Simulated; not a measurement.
# Sr2Se2O6, a composed functional: a self-consistent calculation at fixed positions

Program: an electronic-structure code (development build), plane waves with its own PAW datasets. The cell is strained, with displaced atoms. It was generated, and needn't be a real material.

## Input

Lengths are in Å, energies in eV and positions fractional. Keys for the starting density, mixing and convergence are left out.

```yaml
crystal:
  lattice:
    - [6.765336, 0.023218, -0.032509]
    - [0.019347, 5.601426, -0.000571]
    - [-1.394282, -0.005156, 4.397256]
  atoms:
    - { symbol: Sr, position: [0.696847, 0.230291, 0.330002] }
    - { symbol: Sr, position: [0.300817, 0.765013, 0.678803] }
    - { symbol: Se, position: [0.15332, 0.232089, 0.074222] }
    - { symbol: Se, position: [0.832261, 0.744808, 0.900127] }
    - { symbol: O, position: [0.098504, 0.261919, 0.702004] }
    - { symbol: O, position: [0.900803, 0.708916, 0.297516] }
    - { symbol: O, position: [0.287324, 0.45255, 0.20024] }
    - { symbol: O, position: [0.672445, 0.983956, 0.817726] }
    - { symbol: O, position: [0.631297, 0.547425, 0.799662] }
    - { symbol: O, position: [0.313677, 0.062168, 0.186311] }
kpoints:
  mp_grid: { grid: [2, 2, 3], shift: [0, 0, 0] }
magnetization:
  spin_polarized: false
scf:
  occupations: { method: cold, width: 0.0341 }
hamiltonian:
  pseudopotentials: { kind: paw }
  xc:
    exchange: pbe
    correlation: pbe
    exx: { coeff: 0.311, omega: 0.275 }
basis:
  ecutwfc: 420
```

## Result

The hybrid ran on the mesh above. Its free energy and density were then corrected to a 3×3×4 mesh, by adding the change that a PBE run showed between the two meshes.

- Free energy: -21439.4480 eV per cell, -2143.9448 eV per atom (its zero depends on the PAW datasets)
- Valence electrons: 88
- k-points at the start of the run: 8
- Spin: not polarised

Electrons near each atom are the smooth valence density's integral over a sphere (radii in Å: Sr 1.40, Se 1.40, O 0.95). The spheres may overlap, only waves up to 11 Å⁻¹ are summed, and the values aren't ionic charges.

| Atom | Electrons |
|---|---|
| Sr 1 | 7.91 |
| Sr 2 | 7.93 |
| Se 3 | 19.24 |
| Se 4 | 16.67 |
| O 5 | 5.85 |
| O 6 | 5.71 |
| O 7 | 6.03 |
| O 8 | 5.83 |
| O 9 | 5.80 |
| O 10 | 6.34 |

Long-wave Fourier components of the smooth valence density, as the integral over the cell of the density times exp(-iG·r), in electrons:

| h k l | d, Å | Re | Im |
|---|---|---|---|
| 1 0 0 | 6.439 | 9.37 | -0.95 |
| 0 1 0 | 5.601 | 0.81 | -1.75 |
| 0 0 1 | 4.391 | 20.1 | 1.81 |
| 1 0 -1 | 4.292 | 19.5 | 1.22 |
| 1 1 0 | 4.240 | -21.2 | -1.72 |
| 1 -1 0 | 4.213 | 19.3 | 0.74 |
| 0 1 -1 | 3.456 | 18.8 | -1.37 |
| 0 1 1 | 3.455 | -15.4 | -0.96 |
| 1 1 -1 | 3.414 | -25.9 | -3.78 |
| 1 -1 -1 | 3.399 | 28.1 | -1.12 |
| 2 0 0 | 3.220 | -24.7 | -4.06 |
| 1 0 1 | 3.199 | -5.35 | -2.80 |
| 2 0 -1 | 3.087 | -14.9 | -4.88 |
| 0 2 0 | 2.801 | -22.0 | -6.97 |

This state isn't known to be the ground state.
